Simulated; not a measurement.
# Cr4Gd2, r2SCAN: a self-consistent calculation at fixed positions

Program: an electronic-structure code (development build), plane waves with its own PAW datasets. The cell is a known structure type with other elements put in, at an estimated volume. It was generated, and needn't be a real material.

## Input

Lengths are in Å, energies in eV and positions fractional. Keys for the starting density, mixing and convergence are left out.

```yaml
crystal:
  lattice:
    - [1.96687649, 5.9006285, -4.75115554]
    - [3.933752, 0.0, 0.0]
    - [-1.96687649, 1.96687551, 4.75115554]
  atoms:
    - { symbol: Cr, position: [0.125, 0.25, 0.625], spin: 3.0 }
    - { symbol: Cr, position: [0.625, 0.25, 0.125], spin: 3.0 }
    - { symbol: Cr, position: [0.375, 0.75, 0.875], spin: 3.0 }
    - { symbol: Cr, position: [0.875, 0.75, 0.375], spin: 3.0 }
    - { symbol: Gd, position: [0.0, 0.0, 0.0], spin: 7.0 }
    - { symbol: Gd, position: [0.5, 0.0, 0.5], spin: 7.0 }
kpoints:
  mp_grid: { grid: [3, 5, 4], shift: [0.5, 0.0, 0.5] }
magnetization:
  spin_polarized: true
scf:
  occupations: { method: gaussian, width: 0.0271 }
hamiltonian:
  pseudopotentials: { kind: paw }
  xc: r2scan
basis:
  ecutwfc: 500
```

## Result

- Free energy: -32219.7183 eV per cell, -5369.9531 eV per atom (its zero depends on the PAW datasets)
- Energy extrapolated to zero smearing: -32219.7173 eV per cell
- Valence electrons: 92
- k-points at the start of the run: 30 (the crystal's symmetry wasn't imposed)
- Spin: collinear
- Total spin moment of the cell: about 0.0 μB

Electrons near each atom are the smooth valence density's integral over a sphere (radii in Å: Cr 1.40, Gd 1.40). The spheres may overlap, only waves up to 11 Å⁻¹ are summed, and the values aren't ionic charges. The spin moments are the program's own, from other spheres that don't overlap.

| Atom | Electrons | Spin moment, μB |
|---|---|---|
| Cr 1 | 13.07 | 3.78 |
| Cr 2 | 13.06 | 3.77 |
| Cr 3 | 13.07 | -3.78 |
| Cr 4 | 13.06 | -3.77 |
| Gd 5 | 15.70 | -7.16 |
| Gd 6 | 15.70 | 7.16 |

Long-wave Fourier components of the smooth valence density, as its integral over the cell times exp(-iG·r), in electrons:

| h k l | d, Å | Re | Im |
|---|---|---|---|
| 0 0 1 | 4.934 | 0.00 | 0.03 |
| 1 0 -1 | 4.751 | -19.1 | 0.00 |
| 2 0 0 | 3.635 | 23.8 | 0.00 |
| 1 1 -1 | 3.635 | 23.9 | 0.00 |
| 1 0 1 | 3.635 | 23.8 | 0.00 |
| 0 1 0 | 3.635 | 23.9 | 0.00 |
| 1 -1 1 | 2.782 | -15.8 | 0.00 |
| 2 1 0 | 2.782 | -15.8 | 0.00 |
| 1 0 -2 | 2.566 | 0.00 | 0.03 |
| 3 0 -1 | 2.467 | 17.0 | 0.00 |
| 2 1 -2 | 2.467 | 17.0 | 0.00 |
| 0 0 2 | 2.467 | 17.0 | 0.00 |
| 1 -1 -1 | 2.467 | 17.0 | 0.00 |
| 3 1 -1 | 2.401 | 48.3 | 0.00 |

This state isn't known to be the ground state.
